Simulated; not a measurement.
# YTaBa2O6, a composed functional: a self-consistent calculation at fixed positions

Program: an electronic-structure code (development build), plane waves with its own PAW datasets. The cell is a slab in vacuum. It was generated, and needn't be a real material.

## Input

Lengths are in Å, energies in eV and positions fractional. Keys for the starting density, mixing and convergence are left out.

```yaml
crystal:
  lattice:
    - [5.864312, 0.0, 0.0]
    - [-2.934891, -5.079416, 0.0]
    - [0.0, 0.0, 20.69523627]
  atoms:
    - { symbol: "Y", position: [0.037177, 0.965194, 0.41072254] }
    - { symbol: Ta, position: [0.713248, 0.2776, 0.5313192] }
    - { symbol: Ba, position: [0.389785, 0.626522, 0.46827659] }
    - { symbol: Ba, position: [0.056389, 0.963582, 0.58572358] }
    - { symbol: O, position: [0.397564, 0.130274, 0.47591855] }
    - { symbol: O, position: [0.850087, 0.115116, 0.47081361] }
    - { symbol: O, position: [0.031752, 0.458669, 0.58501423] }
    - { symbol: O, position: [0.537267, 0.452039, 0.58927746] }
    - { symbol: O, position: [0.532694, 0.964995, 0.58616742] }
    - { symbol: O, position: [0.85727, 0.593662, 0.47294404] }
kpoints:
  mp_grid: { grid: [4, 4, 1], shift: [0.0, 0.0, 0.0] }
magnetization:
  spin_polarized: false
scf:
  occupations: { method: fermi_dirac }
  lower_state_search: "off"
hamiltonian:
  pseudopotentials: { kind: paw }
  xc: { exchange: { rpw86: 0.89, slater: 0.11 }, correlation: pbesol }
efield:
  axis: 3
  dipole_correction: true
  amplitude: -0.066
basis:
  ecutwfc: 420
```

## Result

- Free energy: -29255.6451 eV per cell, -2925.5645 eV per atom (its zero depends on the PAW datasets)
- Energy extrapolated to zero smearing: -29255.5553 eV per cell
- Valence electrons: 80
- k-points at the start of the run: 10
- Spin: not polarised

Electrons near each atom are the smooth valence density's integral over a sphere (radii in Å: Y 1.40, Ta 1.40, Ba 1.40, O 0.95). The spheres may overlap, only waves up to 11 Å⁻¹ are summed, and the values aren't ionic charges.

| Atom | Electrons |
|---|---|
| Y 1 | 8.97 |
| Ta 2 | 11.90 |
| Ba 3 | 7.34 |
| Ba 4 | 7.32 |
| O 5 | 5.71 |
| O 6 | 5.75 |
| O 7 | 5.58 |
| O 8 | 5.49 |
| O 9 | 5.59 |
| O 10 | 5.68 |

Long-wave Fourier components of the smooth valence density, as the integral over the cell of the density times exp(-iG·r), in electrons:

| h k l | d, Å | Re | Im |
|---|---|---|---|
| 0 0 1 | 20.695 | -72.5 | 6.30 |
| 0 0 2 | 10.348 | 53.0 | -10.1 |
| 0 0 3 | 6.898 | -28.4 | 9.60 |
| 0 0 4 | 5.174 | 6.39 | -4.59 |
| 1 -1 0 | 5.080 | -2.87 | -7.96 |
| 0 1 0 | 5.079 | 5.71 | -8.29 |
| 1 0 0 | 5.078 | 3.28 | 8.12 |
| 1 -1 1 | 4.934 | 3.95 | 1.97 |
| 1 -1 -1 | 4.934 | 3.67 | 12.4 |
| 0 1 1 | 4.933 | -1.46 | 4.53 |
| 0 1 -1 | 4.933 | -7.58 | 12.0 |
| 1 0 1 | 4.931 | -4.27 | -12.2 |
| 1 0 -1 | 4.931 | -0.18 | -4.28 |
| 1 -1 2 | 4.560 | -6.39 | 3.87 |

This state isn't known to be the ground state.
